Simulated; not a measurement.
# SbRe2Na3O6, PBE: a self-consistent calculation at fixed positions

Program: an electronic-structure code (development build), plane waves with its own PAW datasets. The cell is a known structure type with other elements put in, at an estimated volume. It was generated, and needn't be a real material.

## Input

Lengths are in Å, energies in eV and positions fractional. Keys for the starting density, mixing and convergence are left out.

```yaml
crystal:
  lattice:
    - [2.783118, 4.808005, 0.0]
    - [2.783118, -4.808005, 0.0]
    - [1.883751, 0.0, -5.47535]
  atoms:
    - { symbol: Sb, position: [0.0, 0.0, 0.0] }
    - { symbol: Re, position: [0.6664, 0.3336, 0.0] }
    - { symbol: Re, position: [0.3336, 0.6664, 0.0] }
    - { symbol: Na, position: [0.5, 0.5, 0.5] }
    - { symbol: Na, position: [0.8328, 0.1672, 0.5] }
    - { symbol: Na, position: [0.1672, 0.8328, 0.5] }
    - { symbol: O, position: [0.6316, 0.943, 0.2094] }
    - { symbol: O, position: [0.057, 0.3684, 0.7906] }
    - { symbol: O, position: [0.3684, 0.057, 0.7906] }
    - { symbol: O, position: [0.943, 0.6316, 0.2094] }
    - { symbol: O, position: [0.7579, 0.7579, 0.8039] }
    - { symbol: O, position: [0.2421, 0.2421, 0.1961] }
kpoints:
  mp_grid: { grid: [4, 4, 4], shift: [0.0, 0.0, 0.0] }
magnetization:
  spin_polarized: false
scf:
  occupations: { method: fermi_dirac, width: 0.0574 }
  lower_state_search: "off"
hamiltonian:
  pseudopotentials: { kind: paw }
  xc: pbe
basis:
  ecutwfc: 420
```

## Result

- Free energy: -36080.2028 eV per cell, -3006.6836 eV per atom (its zero depends on the PAW datasets)
- Energy extrapolated to zero smearing: -36080.1687 eV per cell
- Valence electrons: 108
- k-points at the start of the run: 24
- Spin: not polarised

Electrons near each atom are the smooth valence density's integral over a sphere (radii in Å: Sb 1.40, Re 1.40, Na 1.40, O 0.95). The spheres may overlap, only waves up to 11 Å⁻¹ are summed, and the values aren't ionic charges.

| Atom | Electrons |
|---|---|
| Sb 1 | 13.82 |
| Re 2 | 13.54 |
| Re 3 | 13.54 |
| Na 4 | 8.39 |
| Na 5 | 8.42 |
| Na 6 | 8.42 |
| O 7 | 5.68 |
| O 8 | 5.68 |
| O 9 | 5.68 |
| O 10 | 5.68 |
| O 11 | 5.71 |
| O 12 | 5.71 |

Long-wave Fourier components of the smooth valence density, as its integral over the cell times exp(-iG·r), in electrons:

| h k l | d, Å | Re | Im |
|---|---|---|---|
| 0 0 1 | 5.475 | 22.1 | 0.00 |
| 1 -1 0 | 4.808 | 2.62 | 0.00 |
| 0 1 0 | 4.617 | 3.24 | 0.00 |
| 1 0 0 | 4.617 | 3.24 | 0.00 |
| 0 1 1 | 4.163 | 2.11 | 0.00 |
| 1 0 1 | 4.163 | 2.11 | 0.00 |
| 1 -1 1 | 3.613 | 1.86 | 0.00 |
| 1 -1 -1 | 3.613 | 1.86 | 0.00 |
| 0 1 -1 | 3.118 | 0.32 | 0.00 |
| 1 0 -1 | 3.118 | 0.32 | 0.00 |
| 1 1 1 | 2.746 | 3.97 | 0.00 |
| 0 0 2 | 2.738 | 20.6 | 0.00 |
| 1 -2 0 | 2.738 | 0.54 | 0.00 |
| 2 -1 0 | 2.738 | 0.54 | 0.00 |

This state isn't known to be the ground state.
